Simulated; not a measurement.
# K2CaC2O6, a composed functional: a self-consistent calculation at fixed positions

Program: an electronic-structure code (development build), plane waves with its own PAW datasets. The cell is a slab in vacuum. It was generated, and needn't be a real material.

## Input

Lengths are in Å, energies in eV and positions fractional. Keys for the starting density, mixing and convergence are left out.

```yaml
crystal:
  lattice:
    - [5.312591, 0.0, 0.0]
    - [-2.924293, 6.245568, 0.0]
    - [0.0, 0.0, 20.91812223]
  atoms:
    - { symbol: K, position: [0.247696, 0.597899, 0.40634623] }
    - { symbol: K, position: [0.049502, 0.227411, 0.5385595] }
    - { symbol: Ca, position: [0.373497, 0.869959, 0.59365378] }
    - { symbol: C, position: [0.774342, 0.679044, 0.50390561] }
    - { symbol: C, position: [0.514482, 0.171649, 0.4659853] }
    - { symbol: O, position: [0.501145, 0.652123, 0.53399399] }
    - { symbol: O, position: [0.948355, 0.64855, 0.53165517] }
    - { symbol: O, position: [0.791228, 0.746197, 0.44279549] }
    - { symbol: O, position: [0.732149, 0.203574, 0.43624599] }
    - { symbol: O, position: [0.506808, 0.109862, 0.52506656] }
    - { symbol: O, position: [0.371506, 0.199055, 0.4276406] }
kpoints:
  mp_grid: { grid: [4, 3, 1], shift: [0.0, 0.0, 0.0] }
magnetization:
  spin_polarized: false
scf:
  occupations: { method: methfessel_paxton, width: 0.1051 }
  lower_state_search: "off"
hamiltonian:
  pseudopotentials: { kind: paw }
  xc: { exchange: { b88: 0.4, rpbe: 0.6 }, correlation: lda }
efield:
  axis: 3
  dipole_correction: true
basis:
  ecutwfc: 420
```

## Result

- Free energy: -8944.2361 eV per cell, -813.1124 eV per atom (its zero depends on the PAW datasets)
- Energy extrapolated to zero smearing: -8944.2363 eV per cell
- Valence electrons: 72
- k-points at the start of the run: 7
- Spin: not polarised

Electrons near each atom are the smooth valence density's integral over a sphere (radii in Å: K 1.40, Ca 1.40, C 1.06, O 0.95). The spheres may overlap, only waves up to 11 Å⁻¹ are summed, and the values aren't ionic charges.

| Atom | Electrons |
|---|---|
| K 1 | 7.80 |
| K 2 | 7.85 |
| Ca 3 | 8.57 |
| C 4 | 5.55 |
| C 5 | 6.58 |
| O 6 | 5.71 |
| O 7 | 6.11 |
| O 8 | 5.81 |
| O 9 | 5.98 |
| O 10 | 6.00 |
| O 11 | 6.09 |

Long-wave Fourier components of the smooth valence density, as its integral over the cell times exp(-iG·r), in electrons:

| h k l | d, Å | Re | Im |
|---|---|---|---|
| 0 0 1 | 20.918 | -66.0 | -1.88 |
| 0 0 2 | 10.459 | 50.2 | 3.12 |
| 0 0 3 | 6.973 | -29.6 | -2.87 |
| 0 1 0 | 6.246 | 1.72 | 3.41 |
| 0 1 1 | 5.984 | -5.18 | 1.68 |
| 0 1 -1 | 5.984 | 2.25 | -6.58 |
| 0 1 2 | 5.362 | 7.21 | -6.05 |
| 0 1 -2 | 5.362 | -5.56 | 6.26 |
| 0 0 4 | 5.229 | 9.88 | 0.64 |
| 1 -1 0 | 4.962 | -8.05 | -1.62 |
| 1 -1 1 | 4.828 | 5.64 | 0.10 |
| 1 -1 -1 | 4.828 | 6.95 | 4.16 |
| 1 0 0 | 4.811 | -9.91 | -2.13 |
| 1 0 1 | 4.689 | 10.2 | -0.01 |

This state isn't known to be the ground state.
